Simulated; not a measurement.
# TiO3Eu, PBE: a self-consistent calculation at fixed positions

Program: an electronic-structure code (development build), plane waves with its own PAW datasets. The cell matches entry 2310755 of the Crystallography Open Database, at 0.971 times its volume per atom.

## Input

Lengths are in Å, energies in eV and positions fractional. Keys for the starting density, mixing and convergence are left out.

```yaml
crystal:
  lattice:
    - [3.86713127, 0.0, 0.0]
    - [0.0, 3.86713127, 0.0]
    - [0.0, 0.0, 3.86713127]
  atoms:
    - { symbol: Ti, position: [0.5, 0.5, 0.5], spin: 1.0 }
    - { symbol: O, position: [0.5, 0.5, 0.0] }
    - { symbol: O, position: [0.0, 0.5, 0.5] }
    - { symbol: O, position: [0.5, 0.0, 0.5] }
    - { symbol: Eu, position: [0.0, 0.0, 0.0], spin: -7.0 }
kpoints:
  mp_grid: { grid: [5, 5, 5], shift: [0.5, 0.5, 0.5] }
magnetization:
  spin_polarized: true
scf:
  occupations: { method: methfessel_paxton, width: 0.0165 }
hamiltonian:
  pseudopotentials: { kind: paw }
  xc: pbe
basis:
  ecutwfc: 420
```

## Result

- Free energy: -12976.6598 eV per cell, -2595.3320 eV per atom (its zero depends on the PAW datasets)
- Energy extrapolated to zero smearing: -12976.6598 eV per cell
- Valence electrons: 47
- k-points at the start of the run: 10
- Spin: collinear
- Total spin moment of the cell: about -7.0 μB

Electrons near each atom are the smooth valence density's integral over a sphere (radii in Å: Ti 1.40, O 0.95, Eu 1.40). The spheres may overlap, only waves up to 11 Å⁻¹ are summed, and the values aren't ionic charges. The spin moments are the program's own, from other spheres that don't overlap.

| Atom | Electrons | Spin moment, μB |
|---|---|---|
| Ti 1 | 12.32 | -0.15 |
| O 2 | 5.76 | 0.02 |
| O 3 | 5.76 | 0.02 |
| O 4 | 5.76 | 0.02 |
| Eu 5 | 14.78 | -6.63 |

Long-wave Fourier components of the smooth valence density, as its integral over the cell times exp(-iG·r), in electrons:

| h k l | d, Å | Re | Im |
|---|---|---|---|
| 0 0 1 | 3.867 | -1.91 | 0.00 |
| 0 1 0 | 3.867 | -1.91 | 0.00 |
| 1 0 0 | 3.867 | -1.91 | 0.00 |
| 0 1 1 | 2.735 | 11.4 | 0.00 |
| 0 1 -1 | 2.735 | 11.4 | 0.00 |
| 1 0 1 | 2.735 | 11.4 | 0.00 |
| 1 0 -1 | 2.735 | 11.4 | 0.00 |
| 1 1 0 | 2.735 | 11.4 | 0.00 |
| 1 -1 0 | 2.735 | 11.4 | 0.00 |
| 1 1 1 | 2.233 | 12.1 | 0.00 |
| 1 1 -1 | 2.233 | 12.1 | 0.00 |
| 1 -1 1 | 2.233 | 12.1 | 0.00 |
| 1 -1 -1 | 2.233 | 12.1 | 0.00 |
| 0 0 2 | 1.934 | 18.9 | 0.00 |

This state isn't known to be the ground state.
